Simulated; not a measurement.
# KYbCl2, PBE: a self-consistent calculation at fixed positions

Program: an electronic-structure code (development build), plane waves with its own PAW datasets. The cell is disordered. It was generated, and needn't be a real material.

## Input

Lengths are in Å, energies in eV and positions fractional. Keys for the starting density, mixing and convergence are left out.

```yaml
crystal:
  lattice:
    - [4.586372, -1.187053, -0.417963]
    - [-0.422407, 4.98619, 0.070063]
    - [-0.324653, -0.343847, 5.102892]
  atoms:
    - { symbol: K, position: [0.425713, 0.347057, 0.878848] }
    - { symbol: Yb, position: [0.78475, 0.967467, 0.397205] }
    - { symbol: Cl, position: [0.074245, 0.741451, 0.963608] }
    - { symbol: Cl, position: [0.159543, 0.596693, 0.399677] }
kpoints:
  mp_grid: { grid: [4, 4, 4], shift: [0.0, 0.0, 0.0] }
magnetization:
  spin_polarized: false
scf:
  occupations: { method: fermi_dirac }
  lower_state_search: "off"
hamiltonian:
  pseudopotentials: { kind: paw }
  xc: pbe
basis:
  ecutwfc: 420
```

## Result

- Free energy: -17495.2653 eV per cell, -4373.8163 eV per atom (its zero depends on the PAW datasets)
- Energy extrapolated to zero smearing: -17495.2305 eV per cell
- Valence electrons: 47
- k-points at the start of the run: 36
- Spin: not polarised

Electrons near each atom are the smooth valence density's integral over a sphere (radii in Å: K 1.40, Yb 1.40, Cl 1.28). The spheres may overlap, only waves up to 11 Å⁻¹ are summed, and the values aren't ionic charges.

| Atom | Electrons |
|---|---|
| K 1 | 7.88 |
| Yb 2 | 21.96 |
| Cl 3 | 6.29 |
| Cl 4 | 6.29 |

Long-wave Fourier components of the smooth valence density, as its integral over the cell times exp(-iG·r), in electrons:

| h k l | d, Å | Re | Im |
|---|---|---|---|
| 0 0 1 | 5.056 | -10.3 | -9.37 |
| 0 1 0 | 4.699 | 11.0 | 6.94 |
| 1 0 0 | 4.432 | 5.82 | 9.44 |
| 1 -1 0 | 3.970 | 6.34 | 11.9 |
| 1 0 -1 | 3.626 | -15.7 | -8.53 |
| 0 1 -1 | 3.623 | -19.8 | 6.81 |
| 0 1 1 | 3.286 | -7.76 | -14.5 |
| 1 -1 -1 | 3.214 | -14.0 | -19.5 |
| 1 0 1 | 3.101 | 5.44 | -19.7 |
| 1 -1 1 | 3.038 | 11.1 | -17.6 |
| 1 1 0 | 2.785 | 2.29 | 26.6 |
| 1 1 -1 | 2.618 | -5.90 | -9.29 |
| 0 0 2 | 2.528 | 7.50 | 22.2 |
| 1 -2 0 | 2.450 | 8.35 | 17.5 |

This state isn't known to be the ground state.
